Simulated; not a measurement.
# Sc4Pt6Si4, r2SCAN: a self-consistent calculation at fixed positions

Program: an electronic-structure code (development build), plane waves with its own PAW datasets. The cell is strained, with displaced atoms. It was generated, and needn't be a real material.

## Input

Lengths are in Å, energies in eV and positions fractional. Keys for the starting density, mixing and convergence are left out.

```yaml
crystal:
  lattice:
    - [6.55845, 0.007967, -0.012897]
    - [0.010893, 8.62702, 0.002981]
    - [-0.008191, 0.001385, 3.98264]
  atoms:
    - { symbol: Sc, position: [0.364039, 0.167375, 0.01447] }
    - { symbol: Sc, position: [0.5927, 0.828888, 0.009748] }
    - { symbol: Sc, position: [0.903851, 0.33384, 0.027082] }
    - { symbol: Sc, position: [0.116718, 0.650533, 0.007201] }
    - { symbol: Pt, position: [0.179057, 0.421324, 0.491772] }
    - { symbol: Pt, position: [0.806845, 0.596814, 0.521851] }
    - { symbol: Pt, position: [0.696251, 0.088322, 0.509231] }
    - { symbol: Pt, position: [0.304354, 0.902676, 0.51987] }
    - { symbol: Pt, position: [0.98515, 0.996484, 0.976379] }
    - { symbol: Pt, position: [0.50911, 0.509432, 0.99601] }
    - { symbol: Si, position: [0.060272, 0.150868, 0.469898] }
    - { symbol: Si, position: [0.923681, 0.8574, 0.50605] }
    - { symbol: Si, position: [0.569728, 0.342236, 0.496322] }
    - { symbol: Si, position: [0.419158, 0.650723, 0.510769] }
kpoints:
  mp_grid: { grid: [3, 2, 5], shift: [0.5, 0.5, 0.0] }
magnetization:
  spin_polarized: false
scf:
  occupations: { method: methfessel_paxton, width: 0.0111 }
  lower_state_search: "off"
hamiltonian:
  pseudopotentials: { kind: paw }
  xc: r2scan
basis:
  ecutwfc: 500
```

## Result

- Free energy: -86356.0528 eV per cell, -6168.2895 eV per atom (its zero depends on the PAW datasets)
- Energy extrapolated to zero smearing: -86356.0528 eV per cell
- Valence electrons: 168
- k-points at the start of the run: 15
- Spin: not polarised

Electrons near each atom are the smooth valence density's integral over a sphere (radii in Å: Sc 1.40, Pt 1.40, Si 1.40). The spheres may overlap, only waves up to 11 Å⁻¹ are summed, and the values aren't ionic charges.

| Atom | Electrons |
|---|---|
| Sc 1 | 9.51 |
| Sc 2 | 9.58 |
| Sc 3 | 9.62 |
| Sc 4 | 9.59 |
| Pt 5 | 17.21 |
| Pt 6 | 17.18 |
| Pt 7 | 17.24 |
| Pt 8 | 17.22 |
| Pt 9 | 17.45 |
| Pt 10 | 17.36 |
| Si 11 | 3.99 |
| Si 12 | 4.13 |
| Si 13 | 3.80 |
| Si 14 | 4.14 |

Long-wave Fourier components of the smooth valence density, as its integral over the cell times exp(-iG·r), in electrons:

| h k l | d, Å | Re | Im |
|---|---|---|---|
| 0 1 0 | 8.627 | -1.44 | 3.21 |
| 1 0 0 | 6.558 | 2.62 | 0.21 |
| 1 1 0 | 5.227 | 3.53 | -1.71 |
| 1 -1 0 | 5.215 | 2.80 | 5.02 |
| 0 2 0 | 4.314 | 33.4 | -2.76 |
| 0 0 1 | 3.983 | -3.67 | 2.85 |
| 0 1 1 | 3.617 | -3.99 | 1.87 |
| 0 1 -1 | 3.615 | 2.68 | -3.55 |
| 1 2 0 | 3.608 | 26.1 | 2.33 |
| 1 -2 0 | 3.600 | -20.9 | -0.27 |
| 1 0 -1 | 3.410 | 0.29 | -1.15 |
| 1 0 1 | 3.398 | -2.51 | -0.48 |
| 2 0 0 | 3.279 | -3.07 | -0.15 |
| 1 1 -1 | 3.172 | 21.4 | -4.98 |

This state isn't known to be the ground state.
